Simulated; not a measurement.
# Th2Si2O8, PBE: a self-consistent calculation at fixed positions

Program: an electronic-structure code (development build), plane waves with its own PAW datasets. The cell is strained, with displaced atoms. It was generated, and needn't be a real material.

## Input

Lengths are in Å, energies in eV and positions fractional. Keys for the starting density, mixing and convergence are left out.

```yaml
crystal:
  lattice:
    - [-3.719363, 3.598025, 3.235048]
    - [3.490203, -3.446802, 2.805663]
    - [3.79672, 3.524159, -3.064344]
  atoms:
    - { symbol: Th, position: [0.878212, 0.130306, 0.744351] }
    - { symbol: Th, position: [0.128283, 0.86218, 0.248588] }
    - { symbol: Si, position: [0.372046, 0.626211, 0.751932] }
    - { symbol: Si, position: [0.63145, 0.370574, 0.243197] }
    - { symbol: O, position: [0.285761, 0.216811, 0.081206] }
    - { symbol: O, position: [0.20188, 0.632468, 0.929916] }
    - { symbol: O, position: [0.632896, 0.215411, 0.425883] }
    - { symbol: O, position: [0.208814, 0.273592, 0.565677] }
    - { symbol: O, position: [0.716165, 0.789302, 0.929118] }
    - { symbol: O, position: [0.794301, 0.712096, 0.431919] }
    - { symbol: O, position: [0.357374, 0.787608, 0.569828] }
    - { symbol: O, position: [0.784284, 0.360302, 0.079078] }
kpoints:
  mp_grid: { grid: [4, 4, 4], shift: [0.5, 0.0, 0.0] }
magnetization:
  spin_polarized: false
scf:
  occupations: { method: fermi_dirac }
  lower_state_search: "off"
hamiltonian:
  pseudopotentials: { kind: paw }
  xc: pbe
basis:
  ecutwfc: 420
```

## Result

- Free energy: -32297.3630 eV per cell, -2691.4469 eV per atom (its zero depends on the PAW datasets)
- Energy extrapolated to zero smearing: -32297.3630 eV per cell
- Valence electrons: 80
- k-points at the start of the run: 32
- Spin: not polarised

Electrons near each atom are the smooth valence density's integral over a sphere (radii in Å: Th 1.40, Si 1.40, O 0.95). The spheres may overlap, only waves up to 11 Å⁻¹ are summed, and the values aren't ionic charges.

| Atom | Electrons |
|---|---|
| Th 1 | 8.63 |
| Th 2 | 8.69 |
| Si 3 | 7.07 |
| Si 4 | 8.06 |
| O 5 | 5.85 |
| O 6 | 5.85 |
| O 7 | 5.95 |
| O 8 | 5.85 |
| O 9 | 5.84 |
| O 10 | 5.89 |
| O 11 | 5.93 |
| O 12 | 5.93 |

Long-wave Fourier components of the smooth valence density, as its integral over the cell times exp(-iG·r), in electrons:

| h k l | d, Å | Re | Im |
|---|---|---|---|
| 0 0 1 | 5.147 | -0.51 | -0.87 |
| 1 -1 0 | 5.024 | -0.84 | -1.03 |
| 1 0 -1 | 4.817 | 3.21 | -0.28 |
| 1 0 0 | 4.715 | 3.45 | -0.25 |
| 0 1 -1 | 4.487 | -3.15 | -0.25 |
| 0 1 0 | 4.478 | 2.02 | -0.16 |
| 1 -1 -1 | 3.635 | 21.2 | 0.00 |
| 1 -1 1 | 3.557 | -21.0 | 1.01 |
| 1 1 -1 | 3.012 | -0.70 | 0.88 |
| 2 -1 -1 | 2.939 | -6.42 | 0.31 |
| 1 0 -2 | 2.927 | 5.99 | -0.09 |
| 2 -1 0 | 2.895 | 6.24 | 0.56 |
| 1 0 1 | 2.859 | 5.75 | 0.65 |
| 0 1 -2 | 2.829 | 6.42 | 0.94 |

This state isn't known to be the ground state.
